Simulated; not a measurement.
# Cs2Sb2O4, a composed functional: a self-consistent calculation at fixed positions

Program: an electronic-structure code (development build), plane waves with its own PAW datasets. The cell is a known structure type with other elements put in, at an estimated volume, with no exact symmetry. It was generated, and needn't be a real material.

## Input

Lengths are in Å, energies in eV and positions fractional. Keys for the starting density, mixing and convergence are left out.

```yaml
crystal:
  lattice:
    - [3.97475376, 4.83690584, 0.02589384]
    - [3.98192749, -4.84285409, 0.03496397]
    - [2.85821101, 0.00223034, -4.67494589]
  atoms:
    - { symbol: Cs, position: [0.659599, 0.376547, 0.7464] }
    - { symbol: Cs, position: [0.359031, 0.661748, 0.229816] }
    - { symbol: Sb, position: [0.075396, 0.918748, 0.742245] }
    - { symbol: Sb, position: [0.934918, 0.091988, 0.247879] }
    - { symbol: O, position: [0.78479, 0.868523, 0.723804] }
    - { symbol: O, position: [0.129592, 0.219629, 0.813392] }
    - { symbol: O, position: [0.211681, 0.139479, 0.268883] }
    - { symbol: O, position: [0.861769, 0.775383, 0.242385] }
kpoints:
  mp_grid: { grid: [3, 3, 4], shift: [0.0, 0.0, 0.0] }
magnetization:
  spin_polarized: false
scf:
  occupations: { method: gaussian, width: 0.1142 }
  lower_state_search: "off"
hamiltonian:
  pseudopotentials: { kind: paw }
  xc: { exchange: { rpbe: 0.18, pbe: 0.82 }, correlation: pbe }
basis:
  ecutwfc: 420
```

## Result

- Free energy: -26588.5484 eV per cell, -3323.5685 eV per atom (its zero depends on the PAW datasets)
- Energy extrapolated to zero smearing: -26588.5484 eV per cell
- Valence electrons: 72
- k-points at the start of the run: 19
- Spin: not polarised

Electrons near each atom are the smooth valence density's integral over a sphere (radii in Å: Cs 1.40, Sb 1.40, O 0.95). The spheres may overlap, only waves up to 11 Å⁻¹ are summed, and the values aren't ionic charges.

| Atom | Electrons |
|---|---|
| Cs 1 | 6.73 |
| Cs 2 | 6.72 |
| Sb 3 | 13.54 |
| Sb 4 | 14.00 |
| O 5 | 5.78 |
| O 6 | 5.70 |
| O 7 | 5.85 |
| O 8 | 5.68 |

Long-wave Fourier components of the smooth valence density, as the integral over the cell of the density times exp(-iG·r), in electrons:

| h k l | d, Å | Re | Im |
|---|---|---|---|
| 0 1 0 | 5.581 | 22.7 | 0.06 |
| 1 0 0 | 5.569 | 25.0 | 0.02 |
| 1 -1 0 | 4.840 | 28.8 | 0.28 |
| 1 0 1 | 4.697 | -1.08 | -1.99 |
| 0 0 1 | 4.697 | 0.99 | -0.48 |
| 0 1 1 | 4.695 | -2.47 | -2.08 |
| 1 1 1 | 3.863 | -2.60 | -0.93 |
| 1 1 0 | 3.410 | 14.9 | -2.75 |
| 1 -1 1 | 3.374 | 14.0 | 1.62 |
| 1 -1 -1 | 3.367 | -13.4 | 1.84 |
| 0 1 -1 | 3.022 | 1.92 | -1.49 |
| 0 2 1 | 3.021 | -29.6 | 1.69 |
| 2 0 1 | 3.018 | 25.0 | -1.85 |
| 1 0 -1 | 3.018 | -0.09 | -1.25 |

This state isn't known to be the ground state.
